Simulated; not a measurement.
# Bi2As2O8, r2SCAN: a self-consistent calculation at fixed positions

Program: an electronic-structure code (development build), plane waves with its own PAW datasets. The cell is a known structure type with other elements put in, then strained and with its atoms displaced. It was generated, and needn't be a real material.

## Input

Lengths are in Å, energies in eV and positions fractional. Keys for the starting density, mixing and convergence are left out.

```yaml
crystal:
  lattice:
    - [0.014964, 4.567902, -0.021617]
    - [5.27604, 0.016723, -0.055453]
    - [-1.468956, 2.304793, -5.606257]
  atoms:
    - { symbol: Bi, position: [0.754285, 0.727021, 0.485187] }
    - { symbol: Bi, position: [0.235841, 0.244898, 0.523844] }
    - { symbol: As, position: [0.004932, 0.992067, 0.991588] }
    - { symbol: As, position: [0.505773, 0.541546, 0.005894] }
    - { symbol: O, position: [0.989257, 0.991442, 0.702211] }
    - { symbol: O, position: [0.210606, 0.556684, 0.315218] }
    - { symbol: O, position: [0.986821, 0.065066, 0.336178] }
    - { symbol: O, position: [0.802394, 0.457008, 0.680274] }
    - { symbol: O, position: [0.34931, 0.184255, 0.852547] }
    - { symbol: O, position: [0.768458, 0.320419, 0.102652] }
    - { symbol: O, position: [0.641295, 0.781485, 0.123114] }
    - { symbol: O, position: [0.279596, 0.620828, 0.873641] }
kpoints:
  mp_grid: { grid: [4, 4, 3], shift: [0.5, 0.5, 0.0] }
magnetization:
  spin_polarized: false
scf:
  occupations: { method: fermi_dirac }
  lower_state_search: "off"
hamiltonian:
  pseudopotentials: { kind: paw }
  xc: r2scan
basis:
  ecutwfc: 500
```

## Result

- Free energy: -39089.9586 eV per cell, -3257.4965 eV per atom (its zero depends on the PAW datasets)
- Energy extrapolated to zero smearing: -39089.9581 eV per cell
- Valence electrons: 108
- k-points at the start of the run: 24
- Spin: not polarised

Electrons near each atom are the smooth valence density's integral over a sphere (radii in Å: Bi 1.40, As 1.40, O 0.95). The spheres may overlap, only waves up to 11 Å⁻¹ are summed, and the values aren't ionic charges.

| Atom | Electrons |
|---|---|
| Bi 1 | 12.87 |
| Bi 2 | 13.14 |
| As 3 | 14.88 |
| As 4 | 16.71 |
| O 5 | 5.86 |
| O 6 | 5.83 |
| O 7 | 5.76 |
| O 8 | 5.87 |
| O 9 | 5.68 |
| O 10 | 5.71 |
| O 11 | 6.00 |
| O 12 | 5.86 |

Long-wave Fourier components of the smooth valence density, as its integral over the cell times exp(-iG·r), in electrons:

| h k l | d, Å | Re | Im |
|---|---|---|---|
| 0 0 1 | 5.611 | 8.42 | 2.51 |
| 0 1 0 | 5.115 | -3.84 | 1.29 |
| 0 1 -1 | 4.347 | -6.36 | 2.28 |
| 1 0 1 | 4.244 | -4.47 | 1.25 |
| 1 0 0 | 4.217 | 7.73 | 0.59 |
| 1 1 0 | 3.426 | 11.6 | -6.92 |
| 1 -1 1 | 3.412 | 11.3 | 5.54 |
| 0 1 1 | 3.389 | 3.94 | 5.07 |
| 1 1 1 | 3.138 | 32.9 | -2.02 |
| 1 -1 0 | 3.105 | 37.4 | 4.65 |
| 1 0 2 | 2.907 | 12.1 | 4.11 |
| 1 0 -1 | 2.881 | -13.9 | -0.29 |
| 0 0 2 | 2.805 | 21.6 | 0.75 |
| 0 1 -2 | 2.761 | 0.83 | 1.20 |

This state isn't known to be the ground state.
